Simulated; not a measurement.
# BiI, r2SCAN: a self-consistent calculation at fixed positions

Program: an electronic-structure code (development build), plane waves with its own PAW datasets. The system is an isolated atom, molecule or cluster in a periodic box.

## Input

Lengths are in Å, energies in eV and positions fractional. Keys for the starting density, mixing and convergence are left out.

```yaml
crystal:
  lattice:
    - [12.187306, 0.0, 0.0]
    - [0.0, 13.260582, 0.0]
    - [0.0, 0.0, 11.041798]
  atoms:
    - { symbol: Bi, position: [0.201012, 0.596815, 0.239016] }
    - { symbol: I, position: [0.151578, 0.357451, 0.147582] }
kpoints:
  mp_grid: { grid: [1, 1, 1], shift: [0.0, 0.0, 0.0] }
magnetization:
  spin_polarized: false
scf:
  occupations: { method: fermi_dirac }
  lower_state_search: "off"
hamiltonian:
  pseudopotentials: { kind: paw }
  xc: r2scan
basis:
  ecutwfc: 500
```

## Result

- Free energy: -19936.2653 eV per cell, -9968.1327 eV per atom (its zero depends on the PAW datasets)
- Energy extrapolated to zero smearing: -19936.1266 eV per cell
- Valence electrons: 32
- k-points at the start of the run: 1
- Spin: not polarised

Electrons near each atom are the smooth valence density's integral over a sphere (radii in Å: Bi 1.40, I 1.40). The spheres may overlap, only waves up to 11 Å⁻¹ are summed, and the values aren't ionic charges.

| Atom | Electrons |
|---|---|
| Bi 1 | 12.57 |
| I 2 | 14.96 |

Long-wave Fourier components of the smooth valence density, as its integral over the cell times exp(-iG·r), in electrons:

| h k l | d, Å | Re | Im |
|---|---|---|---|
| 0 1 0 | 13.261 | -22.1 | -4.92 |
| 1 0 0 | 12.187 | 13.9 | -26.9 |
| 0 0 1 | 11.042 | 10.8 | -27.0 |
| 1 1 0 | 8.973 | -12.1 | 13.9 |
| 1 -1 0 | 8.973 | -6.37 | 23.7 |
| 0 1 1 | 8.485 | -9.05 | 12.1 |
| 0 1 -1 | 8.485 | -4.44 | -25.8 |
| 1 0 1 | 8.183 | -17.2 | -20.0 |
| 1 0 -1 | 8.183 | 28.7 | 2.75 |
| 1 1 1 | 6.964 | 4.11 | 9.91 |
| 1 1 -1 | 6.964 | -21.9 | -7.07 |
| 1 -1 1 | 6.964 | 21.4 | 16.2 |
| 1 -1 -1 | 6.964 | -17.8 | 2.56 |
| 0 2 0 | 6.630 | 1.22 | 2.90 |

This state isn't known to be the ground state.
